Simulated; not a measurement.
# Cu2P2, r2SCAN: a self-consistent calculation at fixed positions

Program: an electronic-structure code (development build), plane waves with its own PAW datasets. The cell is a known structure type with other elements put in, at an estimated volume. It was generated, and needn't be a real material.

## Input

Lengths are in Å, energies in eV and positions fractional. Keys for the starting density, mixing and convergence are left out.

```yaml
crystal:
  lattice:
    - [4.96832899, 2.4841645, 2.4841645]
    - [2.4841645, 4.96832899, 2.4841645]
    - [2.4841645, 2.4841645, 4.96832899]
  atoms:
    - { symbol: Cu, position: [0.0, 0.0, 0.0], spin: 2.0 }
    - { symbol: Cu, position: [0.5, 0.5, 0.5], spin: 2.0 }
    - { symbol: P, position: [0.25, 0.25, 0.25] }
    - { symbol: P, position: [0.75, 0.75, 0.75] }
kpoints:
  mp_grid: { grid: [6, 6, 6], shift: [0.0, 0.0, 0.0] }
magnetization:
  spin_polarized: true
scf:
  occupations: { method: fermi_dirac }
hamiltonian:
  pseudopotentials: { kind: paw }
  xc: r2scan
basis:
  ecutwfc: 500
```

## Result

- Free energy: -14779.8280 eV per cell, -3694.9570 eV per atom (its zero depends on the PAW datasets)
- Energy extrapolated to zero smearing: -14779.7992 eV per cell
- Valence electrons: 48
- k-points at the start of the run: 32
- Spin: collinear, with every site's spin moment under 0.01 μB

Electrons near each atom are the smooth valence density's integral over a sphere (radii in Å: Cu 1.40, P 1.39). The spheres may overlap, only waves up to 11 Å⁻¹ are summed, and the values aren't ionic charges.

| Atom | Electrons |
|---|---|
| Cu 1 | 18.64 |
| Cu 2 | 18.64 |
| P 3 | 4.37 |
| P 4 | 4.37 |

Long-wave Fourier components of the smooth valence density, as its integral over the cell times exp(-iG·r), in electrons:

| h k l | d, Å | Re | Im |
|---|---|---|---|
| 2 2 2 | 2.869 | 25.4 | 0.00 |
| 0 1 1 | 2.869 | 25.4 | 0.00 |
| 1 0 1 | 2.869 | 25.4 | 0.00 |
| 1 1 0 | 2.869 | 25.4 | 0.00 |
| 1 1 2 | 2.484 | 28.3 | 0.00 |
| 2 1 1 | 2.484 | 28.3 | 0.00 |
| 1 2 1 | 2.484 | 28.3 | 0.00 |
| 2 3 3 | 1.757 | 20.4 | 0.00 |
| 3 2 3 | 1.757 | 20.4 | 0.00 |
| 3 3 2 | 1.757 | 20.4 | 0.00 |
| 0 1 -1 | 1.757 | 20.4 | 0.00 |
| 1 0 -1 | 1.757 | 20.4 | 0.00 |
| 1 -1 0 | 1.757 | 20.4 | 0.00 |
| 3 3 4 | 1.498 | 17.6 | 0.00 |

This state isn't known to be the ground state.
